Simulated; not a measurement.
# Cs3GaF6, r2SCAN: a self-consistent calculation at fixed positions

Program: an electronic-structure code (development build), plane waves with its own PAW datasets. The cell is disordered. It was generated, and needn't be a real material.

## Input

Lengths are in Å, energies in eV and positions fractional. Keys for the starting density, mixing and convergence are left out.

```yaml
crystal:
  lattice:
    - [6.179068, 0.000515, 0.649303]
    - [-0.535447, 5.841113, -0.592343]
    - [-0.148461, -0.032493, 6.412589]
  atoms:
    - { symbol: Cs, position: [0.858383, 0.821539, 0.16224] }
    - { symbol: Cs, position: [0.384698, 0.830339, 0.751159] }
    - { symbol: Cs, position: [0.428451, 0.291848, 0.303936] }
    - { symbol: Ga, position: [0.154922, 0.307541, 0.763354] }
    - { symbol: F, position: [0.837052, 0.330757, 0.594313] }
    - { symbol: F, position: [0.976644, 0.09066, 0.541434] }
    - { symbol: F, position: [0.930434, 0.556658, 0.765697] }
    - { symbol: F, position: [0.790502, 0.111454, 0.755396] }
    - { symbol: F, position: [0.043677, 0.293399, 0.083652] }
    - { symbol: F, position: [0.837375, 0.83989, 0.613995] }
kpoints:
  mp_grid: { grid: [3, 3, 3], shift: [0.0, 0.0, 0.5] }
magnetization:
  spin_polarized: false
scf:
  occupations: { method: fermi_dirac }
  lower_state_search: "off"
hamiltonian:
  pseudopotentials: { kind: paw }
  xc: r2scan
basis:
  ecutwfc: 500
```

## Result

- Free energy: -25697.4515 eV per cell, -2569.7451 eV per atom (its zero depends on the PAW datasets)
- Energy extrapolated to zero smearing: -25697.3596 eV per cell
- Valence electrons: 82
- k-points at the start of the run: 14
- Spin: not polarised

Electrons near each atom are the smooth valence density's integral over a sphere (radii in Å: Cs 1.40, Ga 1.40, F 0.96). The spheres may overlap, only waves up to 11 Å⁻¹ are summed, and the values aren't ionic charges.

| Atom | Electrons |
|---|---|
| Cs 1 | 6.69 |
| Cs 2 | 6.70 |
| Cs 3 | 6.69 |
| Ga 4 | 11.91 |
| F 5 | 6.67 |
| F 6 | 6.76 |
| F 7 | 6.70 |
| F 8 | 6.73 |
| F 9 | 6.70 |
| F 10 | 6.67 |

Long-wave Fourier components of the smooth valence density, as its integral over the cell times exp(-iG·r), in electrons:

| h k l | d, Å | Re | Im |
|---|---|---|---|
| 0 0 1 | 6.364 | -8.04 | 26.5 |
| 1 0 0 | 6.165 | 27.8 | 8.35 |
| 0 1 0 | 5.838 | 3.01 | -17.9 |
| 1 0 1 | 4.596 | -4.09 | 4.94 |
| 0 1 -1 | 4.524 | -9.38 | 2.12 |
| 1 -1 0 | 4.451 | 7.58 | 17.2 |
| 1 0 -1 | 4.277 | 1.26 | -21.3 |
| 0 1 1 | 4.110 | -1.88 | 1.14 |
| 1 1 0 | 4.055 | -10.7 | -2.31 |
| 1 -1 1 | 3.883 | -15.8 | -7.58 |
| 1 -1 -1 | 3.451 | 8.83 | 10.7 |
| 1 1 -1 | 3.450 | -16.6 | 3.46 |
| 1 1 1 | 3.390 | -3.45 | -6.15 |
| 0 0 2 | 3.182 | -17.2 | -16.1 |

This state isn't known to be the ground state.
